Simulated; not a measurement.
# Th2C4, PBE: a self-consistent calculation at fixed positions

Program: an electronic-structure code (development build), plane waves with its own PAW datasets. The cell matches entry 4124655 of the Crystallography Open Database, at 1.011 times its volume per atom.

## Input

Lengths are in Å, energies in eV and positions fractional. Keys for the starting density, mixing and convergence are left out.

```yaml
crystal:
  lattice:
    - [3.27687, 2.127707, 0.0]
    - [3.27687, -2.127707, 0.0]
    - [1.592779, 0.0, -6.38828]
  atoms:
    - { symbol: Th, position: [0.202, 0.798, 0.75] }
    - { symbol: Th, position: [0.798, 0.202, 0.25] }
    - { symbol: C, position: [0.422, 0.158, 0.918] }
    - { symbol: C, position: [0.842, 0.578, 0.582] }
    - { symbol: C, position: [0.578, 0.842, 0.082] }
    - { symbol: C, position: [0.158, 0.422, 0.418] }
kpoints:
  mp_grid: { grid: [5, 5, 3], shift: [0.0, 0.0, 0.5] }
magnetization:
  spin_polarized: false
scf:
  occupations: { method: fermi_dirac, width: 0.1482 }
  lower_state_search: "off"
hamiltonian:
  pseudopotentials: { kind: paw }
  xc: pbe
basis:
  ecutwfc: 420
```

## Result

- Free energy: -27471.0374 eV per cell, -4578.5062 eV per atom (its zero depends on the PAW datasets)
- Energy extrapolated to zero smearing: -27470.9434 eV per cell
- Valence electrons: 40
- k-points at the start of the run: 24
- Spin: not polarised

Electrons near each atom are the smooth valence density's integral over a sphere (radii in Å: Th 1.40, C 1.06). The spheres may overlap, only waves up to 11 Å⁻¹ are summed, and the values aren't ionic charges.

| Atom | Electrons |
|---|---|
| Th 1 | 8.74 |
| Th 2 | 8.74 |
| C 3 | 4.02 |
| C 4 | 4.02 |
| C 5 | 4.02 |
| C 6 | 4.02 |

Long-wave Fourier components of the smooth valence density, as its integral over the cell times exp(-iG·r), in electrons:

| h k l | d, Å | Re | Im |
|---|---|---|---|
| 0 1 0 | 3.537 | 1.01 | 0.00 |
| 1 0 0 | 3.537 | 1.01 | 0.00 |
| 0 1 1 | 3.287 | -1.48 | 0.00 |
| 1 0 1 | 3.287 | 1.48 | 0.00 |
| 0 0 2 | 3.194 | -3.76 | 0.00 |
| 1 1 0 | 3.179 | -0.23 | 0.00 |
| 0 1 -1 | 2.932 | 11.8 | 0.00 |
| 1 0 -1 | 2.932 | -11.8 | 0.00 |
| 1 1 2 | 2.588 | -12.3 | 0.00 |
| 0 1 2 | 2.547 | 2.31 | 0.00 |
| 1 0 2 | 2.547 | 2.31 | 0.00 |
| 0 1 -2 | 2.226 | -5.23 | 0.00 |
| 1 0 -2 | 2.226 | -5.23 | 0.00 |
| 1 -1 0 | 2.128 | -2.58 | 0.00 |

This state isn't known to be the ground state.
